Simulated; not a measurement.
# Ag4Sc4O8Pt12, r2SCAN: a self-consistent calculation at fixed positions

Program: an electronic-structure code (development build), plane waves with its own PAW datasets. The cell is a stack of two films. It was generated, and needn't be a real material.

## Input

Lengths are in Å, energies in eV and positions fractional. Keys for the starting density, mixing and convergence are left out.

```yaml
crystal:
  lattice:
    - [2.986338, 0.013587, 0.006394]
    - [1.504935, 2.567926, -0.023423]
    - [0.111593, -0.536489, 52.257147]
  atoms:
    - { symbol: Ag, position: [0.348018, 0.487624, 0.167403] }
    - { symbol: Ag, position: [0.294352, 0.534329, 0.450835] }
    - { symbol: Ag, position: [0.707131, 0.81908, 0.022459] }
    - { symbol: Ag, position: [0.73515, 0.855344, 0.30579] }
    - { symbol: Sc, position: [0.048365, 0.183733, 0.09497] }
    - { symbol: Sc, position: [0.008722, 0.179982, 0.374984] }
    - { symbol: Sc, position: [0.926552, 0.253057, 0.235379] }
    - { symbol: Sc, position: [0.040744, 0.189157, 0.522371] }
    - { symbol: O, position: [0.351827, 0.529033, 0.116052] }
    - { symbol: O, position: [0.30566, 0.560835, 0.401156] }
    - { symbol: O, position: [0.701649, 0.888492, 0.261915] }
    - { symbol: O, position: [0.691954, 0.883083, 0.542884] }
    - { symbol: O, position: [0.343423, 0.518329, 0.214712] }
    - { symbol: O, position: [0.295023, 0.591224, 0.496847] }
    - { symbol: O, position: [0.754802, 0.845008, 0.0715] }
    - { symbol: O, position: [0.808191, 0.859663, 0.352672] }
    - { symbol: Pt, position: [0.131177, 0.51773, 0.590456] }
    - { symbol: Pt, position: [0.400567, 0.826748, 0.623794] }
    - { symbol: Pt, position: [0.752531, 0.226844, 0.656877] }
    - { symbol: Pt, position: [0.160173, 0.44692, 0.694639] }
    - { symbol: Pt, position: [0.483079, 0.798578, 0.728658] }
    - { symbol: Pt, position: [0.735949, 0.163019, 0.763968] }
    - { symbol: Pt, position: [0.175685, 0.455978, 0.800271] }
    - { symbol: Pt, position: [0.330719, 0.872685, 0.837673] }
    - { symbol: Pt, position: [0.787308, 0.124127, 0.873363] }
    - { symbol: Pt, position: [0.05555, 0.56834, 0.907768] }
    - { symbol: Pt, position: [0.421292, 0.785517, 0.939658] }
    - { symbol: Pt, position: [0.697655, 0.122983, 0.97452] }
kpoints:
  mp_grid: { grid: [7, 7, 1], shift: [0.5, 0.5, 0.5] }
magnetization:
  spin_polarized: false
scf:
  occupations: { method: gaussian, width: 0.0493 }
  lower_state_search: "off"
hamiltonian:
  pseudopotentials: { kind: paw }
  xc: r2scan
basis:
  ecutwfc: 500
```

## Result

- Free energy: -193968.9633 eV per cell, -6927.4630 eV per atom (its zero depends on the PAW datasets)
- Energy extrapolated to zero smearing: -193968.9562 eV per cell
- Valence electrons: 384
- k-points at the start of the run: 25
- Spin: not polarised

Electrons near each atom are the smooth valence density's integral over a sphere (radii in Å: Ag 1.40, Sc 1.40, O 0.95, Pt 1.40). The spheres may overlap, only waves up to 11 Å⁻¹ are summed, and the values aren't ionic charges.

| Atom | Electrons |
|---|---|
| Ag 1 | 17.82 |
| Ag 2 | 17.80 |
| Ag 3 | 17.94 |
| Ag 4 | 17.85 |
| Sc 5 | 10.38 |
| Sc 6 | 10.44 |
| Sc 7 | 10.39 |
| Sc 8 | 10.35 |
| O 9 | 5.73 |
| O 10 | 5.60 |
| O 11 | 5.64 |
| O 12 | 5.76 |
| O 13 | 5.78 |
| O 14 | 5.64 |
| O 15 | 5.67 |
| O 16 | 5.77 |
| Pt 17 | 17.18 |
| Pt 18 | 17.81 |
| Pt 19 | 17.58 |
| Pt 20 | 17.48 |
| Pt 21 | 17.59 |
| Pt 22 | 17.48 |
| Pt 23 | 17.39 |
| Pt 24 | 17.45 |
| Pt 25 | 17.63 |
| Pt 26 | 17.91 |
| Pt 27 | 17.84 |
| Pt 28 | 17.17 |

Long-wave Fourier components of the smooth valence density, as its integral over the cell times exp(-iG·r), in electrons:

| h k l | d, Å | Re | Im |
|---|---|---|---|
| 0 0 1 | 52.248 | 17.7 | 63.2 |
| 0 0 2 | 26.124 | -15.7 | 8.66 |
| 0 0 3 | 17.416 | 13.5 | 15.7 |
| 0 0 4 | 13.062 | -8.03 | 15.9 |
| 0 0 5 | 10.450 | -0.85 | -0.48 |
| 0 0 6 | 8.708 | 0.66 | 14.3 |
| 0 0 7 | 7.464 | -4.60 | -12.1 |
| 0 0 8 | 6.531 | 3.01 | 3.78 |
| 0 0 9 | 5.805 | -6.67 | 4.50 |
| 0 0 10 | 5.225 | 4.80 | -6.70 |
| 0 0 11 | 4.750 | 11.9 | 3.96 |
| 0 0 12 | 4.354 | -7.01 | -16.4 |
| 0 0 13 | 4.019 | 30.6 | -3.50 |
| 0 0 14 | 3.732 | -25.8 | -62.6 |

This state isn't known to be the ground state.
